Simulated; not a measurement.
# Dy2Ni4, PBE +U: a self-consistent calculation at fixed positions

Program: an electronic-structure code (development build), plane waves with its own PAW datasets. The cell is a known structure type with other elements put in, at an estimated volume. It was generated, and needn't be a real material.

## Input

Lengths are in Å, energies in eV and positions fractional. Keys for the starting density, mixing and convergence are left out.

```yaml
crystal:
  lattice:
    - [0.0, 3.55538154, 3.55538154]
    - [3.55538154, 0.0, 3.55538154]
    - [3.55538154, 3.55538154, 0.0]
  atoms:
    - { symbol: Dy, position: [0.0, 0.0, 0.0], spin: 5.0 }
    - { symbol: Dy, position: [0.25, 0.25, 0.25], spin: 5.0 }
    - { symbol: Ni, position: [0.625, 0.625, 0.625], spin: 2.0 }
    - { symbol: Ni, position: [0.125, 0.625, 0.625], spin: 2.0 }
    - { symbol: Ni, position: [0.625, 0.625, 0.125], spin: 2.0 }
    - { symbol: Ni, position: [0.625, 0.125, 0.625], spin: 2.0 }
kpoints:
  mp_grid: { grid: [5, 5, 5], shift: [0.0, 0.0, 0.0] }
magnetization:
  spin_polarized: true
scf:
  occupations: { method: cold, width: 0.0713 }
hamiltonian:
  pseudopotentials: { kind: paw }
  xc: pbe
  hubbard:
    projectors: atomic
    sites:
      - { species: Dy, l: f, u_eff: 5.66 }
      - { species: Ni, l: d, u_eff: 4.1 }
basis:
  ecutwfc: 420
```

## Result

- Free energy: -44564.6136 eV per cell, -7427.4356 eV per atom (its zero depends on the PAW datasets)
- Energy extrapolated to zero smearing: -44564.6129 eV per cell
- Valence electrons: 112
- k-points at the start of the run: 63 (the crystal's symmetry wasn't imposed)
- Spin: collinear
- Total spin moment of the cell: about 10.1 μB

Electrons near each atom are the smooth valence density's integral over a sphere (radii in Å: Dy 1.40, Ni 1.38). The spheres may overlap, only waves up to 11 Å⁻¹ are summed, and the values aren't ionic charges. The spin moments are the program's own, from other spheres that don't overlap.

| Atom | Electrons | Spin moment, μB |
|---|---|---|
| Dy 1 | 17.78 | 5.07 |
| Dy 2 | 17.78 | 5.07 |
| Ni 3 | 17.84 | -0.07 |
| Ni 4 | 17.84 | -0.07 |
| Ni 5 | 17.84 | -0.07 |
| Ni 6 | 17.84 | -0.07 |

Long-wave Fourier components of the smooth valence density, as its integral over the cell times exp(-iG·r), in electrons:

| h k l | d, Å | Re | Im |
|---|---|---|---|
| 0 0 1 | 4.105 | -6.79 | 6.79 |
| 0 1 0 | 4.105 | -6.79 | 6.79 |
| 1 0 0 | 4.105 | -6.78 | 6.79 |
| 1 1 1 | 4.105 | -6.79 | -6.78 |
| 0 1 -1 | 2.514 | 21.6 | 0.00 |
| 1 0 -1 | 2.514 | 21.6 | 0.00 |
| 1 1 2 | 2.514 | 21.6 | 0.00 |
| 1 2 1 | 2.514 | 21.6 | 0.00 |
| 1 -1 0 | 2.514 | 21.6 | 0.00 |
| 2 1 1 | 2.514 | 21.6 | 0.00 |
| 0 1 2 | 2.144 | 24.9 | 24.9 |
| 0 2 1 | 2.144 | 24.9 | 24.9 |
| 1 0 2 | 2.144 | 24.9 | 24.9 |
| 1 1 -1 | 2.144 | 24.9 | -24.9 |

This state isn't known to be the ground state. An open f shell has many self-consistent states, and a run often ends in a higher one.
